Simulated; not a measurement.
# Bi2Lu2Cd2Te6, r2SCAN: a self-consistent calculation at fixed positions

Program: an electronic-structure code (development build), plane waves with its own PAW datasets. The cell is a slab in vacuum. It was generated, and needn't be a real material.

## Input

Lengths are in Å, energies in eV and positions fractional. Keys for the starting density, mixing and convergence are left out.

```yaml
crystal:
  lattice:
    - [11.951878, 0.0, 0.0]
    - [-0.93113, -8.25485, 0.0]
    - [0.0, 0.0, 20.48291609]
  atoms:
    - { symbol: Bi, position: [0.159188, 0.592794, 0.52013573] }
    - { symbol: Bi, position: [0.676099, 0.583327, 0.52688352] }
    - { symbol: Lu, position: [0.480526, 0.999532, 0.45178666] }
    - { symbol: Lu, position: [0.934953, 0.072382, 0.52764293] }
    - { symbol: Cd, position: [0.203171, 0.119923, 0.47518457] }
    - { symbol: Cd, position: [0.626694, 0.025988, 0.58502003] }
    - { symbol: Te, position: [0.411364, 0.313522, 0.4818114] }
    - { symbol: Te, position: [0.933055, 0.775057, 0.45194641] }
    - { symbol: Te, position: [0.433591, 0.844914, 0.5815512] }
    - { symbol: Te, position: [0.060869, 0.292308, 0.41497998] }
    - { symbol: Te, position: [0.136392, 0.993434, 0.58367139] }
    - { symbol: Te, position: [0.724345, 0.179827, 0.47221006] }
kpoints:
  mp_grid: { grid: [2, 2, 1], shift: [0.0, 0.0, 0.0] }
magnetization:
  spin_polarized: false
scf:
  occupations: { method: gaussian, width: 0.0322 }
  lower_state_search: "off"
hamiltonian:
  pseudopotentials: { kind: paw }
  xc: r2scan
efield:
  axis: 3
  dipole_correction: true
  amplitude: -0.19
basis:
  ecutwfc: 500
```

## Result

- Free energy: -112813.3077 eV per cell, -9401.1090 eV per atom (its zero depends on the PAW datasets)
- Energy extrapolated to zero smearing: -112813.3043 eV per cell
- Valence electrons: 216
- k-points at the start of the run: 4
- Spin: not polarised

Electrons near each atom are the smooth valence density's integral over a sphere (radii in Å: Bi 1.40, Lu 1.40, Cd 1.40, Te 1.40). The spheres may overlap, only waves up to 11 Å⁻¹ are summed, and the values aren't ionic charges.

| Atom | Electrons |
|---|---|
| Bi 1 | 12.56 |
| Bi 2 | 12.57 |
| Lu 3 | 22.70 |
| Lu 4 | 22.77 |
| Cd 5 | 18.86 |
| Cd 6 | 18.70 |
| Te 7 | 14.10 |
| Te 8 | 13.99 |
| Te 9 | 14.09 |
| Te 10 | 14.07 |
| Te 11 | 14.23 |
| Te 12 | 14.10 |

Long-wave Fourier components of the smooth valence density, as its integral over the cell times exp(-iG·r), in electrons:

| h k l | d, Å | Re | Im |
|---|---|---|---|
| 0 0 1 | 20.483 | -201 | 6.78 |
| 1 0 0 | 11.877 | 0.65 | -7.72 |
| 1 0 1 | 10.274 | -4.40 | -1.70 |
| 1 0 -1 | 10.274 | 2.31 | 15.0 |
| 0 0 2 | 10.242 | 161 | -9.38 |
| 0 1 0 | 8.255 | 75.1 | -25.7 |
| 1 0 2 | 7.756 | 8.57 | 8.08 |
| 1 0 -2 | 7.756 | -4.11 | -16.2 |
| 0 1 1 | 7.657 | -81.9 | 37.9 |
| 0 1 -1 | 7.657 | -54.3 | 11.9 |
| 1 -1 0 | 7.165 | -2.91 | 8.31 |
| 0 0 3 | 6.828 | -107 | 5.65 |
| 1 -1 1 | 6.763 | -4.14 | -10.0 |
| 1 -1 -1 | 6.763 | 5.25 | -1.93 |

This state isn't known to be the ground state.
